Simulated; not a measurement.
# GeTmSn, LDA: a self-consistent calculation at fixed positions

Program: an electronic-structure code (development build), plane waves with its own PAW datasets. The cell is a known structure type with other elements put in, then strained and with its atoms displaced. It was generated, and needn't be a real material.

## Input

Lengths are in Å, energies in eV and positions fractional. Keys for the starting density, mixing and convergence are left out.

```yaml
crystal:
  lattice:
    - [0.083728, 3.267424, 3.197082]
    - [3.299467, 0.027269, 3.253541]
    - [3.280933, 3.30535, 0.045802]
  atoms:
    - { symbol: Ge, position: [0.266023, 0.242428, 0.235727] }
    - { symbol: Tm, position: [0.484251, 0.506602, 0.501184] }
    - { symbol: Sn, position: [0.961566, 0.016524, 0.995546] }
kpoints:
  mp_grid: { grid: [5, 5, 5], shift: [0.5, 0.5, 0.5] }
magnetization:
  spin_polarized: false
scf:
  occupations: { method: fermi_dirac }
  lower_state_search: "off"
hamiltonian:
  pseudopotentials: { kind: paw }
  xc: lda
basis:
  ecutwfc: 420
```

## Result

- Free energy: -22778.3222 eV per cell, -7592.7741 eV per atom (its zero depends on the PAW datasets)
- Energy extrapolated to zero smearing: -22778.1773 eV per cell
- Valence electrons: 51
- k-points at the start of the run: 63
- Spin: not polarised

Electrons near each atom are the smooth valence density's integral over a sphere (radii in Å: Ge 1.40, Tm 1.40, Sn 1.40). The spheres may overlap, only waves up to 11 Å⁻¹ are summed, and the values aren't ionic charges.

| Atom | Electrons |
|---|---|
| Ge 1 | 13.16 |
| Tm 2 | 21.05 |
| Sn 3 | 12.42 |

Long-wave Fourier components of the smooth valence density, as its integral over the cell times exp(-iG·r), in electrons:

| h k l | d, Å | Re | Im |
|---|---|---|---|
| 1 1 1 | 3.802 | -8.56 | 11.6 |
| 0 1 0 | 3.761 | -7.54 | -11.1 |
| 0 0 1 | 3.730 | -7.03 | -10.4 |
| 1 0 0 | 3.673 | -9.26 | -10.1 |
| 1 0 1 | 3.272 | 14.8 | 3.95 |
| 0 1 1 | 3.247 | 15.1 | -2.87 |
| 1 1 0 | 3.201 | 14.8 | 2.65 |
| 1 1 2 | 2.328 | 27.6 | 2.81 |
| 1 2 1 | 2.317 | 27.6 | 1.19 |
| 0 1 -1 | 2.293 | 27.4 | -1.60 |
| 2 1 1 | 2.284 | 26.7 | 3.87 |
| 1 -1 0 | 2.282 | 26.8 | 2.73 |
| 1 0 -1 | 2.244 | 26.6 | 1.14 |
| 1 2 2 | 1.984 | -5.21 | -6.62 |

This state isn't known to be the ground state.
